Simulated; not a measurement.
# Sc3Ag3Sn3B, LDA: a self-consistent calculation at fixed positions

Program: an electronic-structure code (development build), plane waves with its own PAW datasets. The cell is a crystal's, with a point defect. It was generated, and needn't be a real material.

## Input

Lengths are in Å, energies in eV and positions fractional. Keys for the starting density, mixing and convergence are left out.

```yaml
crystal:
  lattice:
    - [3.614025, 6.240948, -0.031817]
    - [-3.582622, 6.222818, -0.022086]
    - [-0.005962, -0.019067, 4.38897]
  atoms:
    - { symbol: Sc, position: [0.571125, 0.422141, 0.474305] }
    - { symbol: Sc, position: [0.45726, 0.987928, 0.493985] }
    - { symbol: Sc, position: [0.997009, 0.545348, 0.484864] }
    - { symbol: Ag, position: [0.243307, 0.757081, 0.003004] }
    - { symbol: Ag, position: [0.75758, 0.994416, 0.006631] }
    - { symbol: Ag, position: [0.012763, 0.236986, 0.980876] }
    - { symbol: Sn, position: [0.67934, 0.650237, 0.045756] }
    - { symbol: Sn, position: [0.372847, 0.275776, 0.972311] }
    - { symbol: Sn, position: [0.001223, 0.003606, 0.468854] }
    - { symbol: B, position: [0.311125, 0.986124, 0.96573] }
kpoints:
  mp_grid: { grid: [3, 3, 4], shift: [0.0, 0.5, 0.0] }
magnetization:
  spin_polarized: false
scf:
  occupations: { method: cold, width: 0.0868 }
  lower_state_search: "off"
hamiltonian:
  pseudopotentials: { kind: paw }
  xc: lda
basis:
  ecutwfc: 420
```

## Result

- Free energy: -46430.3835 eV per cell, -4643.0383 eV per atom (its zero depends on the PAW datasets)
- Energy extrapolated to zero smearing: -46430.3806 eV per cell
- Valence electrons: 135
- k-points at the start of the run: 19
- Spin: not polarised

Electrons near each atom are the smooth valence density's integral over a sphere (radii in Å: Sc 1.40, Ag 1.40, Sn 1.40, B 1.15). The spheres may overlap, only waves up to 11 Å⁻¹ are summed, and the values aren't ionic charges.

| Atom | Electrons |
|---|---|
| Sc 1 | 9.44 |
| Sc 2 | 9.71 |
| Sc 3 | 9.42 |
| Ag 4 | 18.35 |
| Ag 5 | 18.26 |
| Ag 6 | 18.41 |
| Sn 7 | 12.51 |
| Sn 8 | 12.59 |
| Sn 9 | 12.39 |
| B 10 | 3.15 |

Long-wave Fourier components of the smooth valence density, as its integral over the cell times exp(-iG·r), in electrons:

| h k l | d, Å | Re | Im |
|---|---|---|---|
| 1 0 0 | 6.246 | 7.86 | 0.23 |
| 1 1 0 | 6.232 | 7.09 | -3.99 |
| 0 1 0 | 6.219 | 16.9 | -2.62 |
| 0 0 1 | 4.389 | 34.2 | -4.26 |
| 2 1 0 | 3.606 | 4.52 | -19.6 |
| 1 1 -1 | 3.603 | 2.30 | 0.67 |
| 1 0 -1 | 3.602 | -3.60 | -2.76 |
| 1 -1 0 | 3.598 | 5.16 | 8.80 |
| 1 2 0 | 3.590 | 6.31 | 19.9 |
| 0 1 -1 | 3.589 | 2.22 | -0.91 |
| 0 1 1 | 3.582 | 12.9 | 0.81 |
| 1 0 1 | 3.580 | 6.13 | -2.13 |
| 1 1 1 | 3.574 | 0.51 | -3.63 |
| 2 0 0 | 3.123 | 4.87 | -0.46 |

This state isn't known to be the ground state.
